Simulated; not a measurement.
# TiF3, r2SCAN: a self-consistent calculation at fixed positions

Program: an electronic-structure code (development build), plane waves with its own PAW datasets. The cell is a known structure type with other elements put in, at an estimated volume. It was generated, and needn't be a real material.

## Input

Lengths are in Å, energies in eV and positions fractional. Keys for the starting density, mixing and convergence are left out.

```yaml
crystal:
  lattice:
    - [3.8790461, 0.0, 0.0]
    - [0.0, 3.8790461, 0.0]
    - [0.0, 0.0, 3.8790461]
  atoms:
    - { symbol: Ti, position: [0.0, 0.0, 0.0], spin: 1.0 }
    - { symbol: F, position: [0.5, 0.0, 0.0] }
    - { symbol: F, position: [0.0, 0.5, 0.0] }
    - { symbol: F, position: [0.0, 0.0, 0.5] }
kpoints:
  mp_grid: { grid: [5, 5, 5], shift: [0.0, 0.0, 0.0] }
magnetization:
  spin_polarized: true
scf:
  occupations: { method: fermi_dirac, width: 0.0323 }
hamiltonian:
  pseudopotentials: { kind: paw }
  xc: r2scan
basis:
  ecutwfc: 500
```

## Result

- Free energy: -4939.4912 eV per cell, -1234.8728 eV per atom (its zero depends on the PAW datasets)
- Energy extrapolated to zero smearing: -4939.4877 eV per cell
- Valence electrons: 33
- k-points at the start of the run: 10
- Spin: collinear
- Total spin moment of the cell: about 1.0 μB

Electrons near each atom are the smooth valence density's integral over a sphere (radii in Å: Ti 1.40, F 0.96). The spheres may overlap, only waves up to 11 Å⁻¹ are summed, and the values aren't ionic charges. The spin moments are the program's own, from other spheres that don't overlap.

| Atom | Electrons | Spin moment, μB |
|---|---|---|
| Ti 1 | 11.75 | 0.72 |
| F 2 | 6.80 | -0.01 |
| F 3 | 6.80 | -0.01 |
| F 4 | 6.80 | -0.01 |

Long-wave Fourier components of the smooth valence density, as its integral over the cell times exp(-iG·r), in electrons:

| h k l | d, Å | Re | Im |
|---|---|---|---|
| 0 0 1 | 3.879 | 14.5 | 0.00 |
| 0 1 0 | 3.879 | 14.5 | 0.00 |
| 1 0 0 | 3.879 | 14.5 | 0.00 |
| 0 1 1 | 2.743 | 1.46 | 0.00 |
| 0 1 -1 | 2.743 | 1.46 | 0.00 |
| 1 0 1 | 2.743 | 1.46 | 0.00 |
| 1 0 -1 | 2.743 | 1.46 | 0.00 |
| 1 1 0 | 2.743 | 1.46 | 0.00 |
| 1 -1 0 | 2.743 | 1.46 | 0.00 |
| 1 1 1 | 2.240 | -7.90 | 0.00 |
| 1 1 -1 | 2.240 | -7.90 | 0.00 |
| 1 -1 1 | 2.240 | -7.90 | 0.00 |
| 1 -1 -1 | 2.240 | -7.90 | 0.00 |
| 0 0 2 | 1.940 | 16.3 | 0.00 |

This state isn't known to be the ground state.
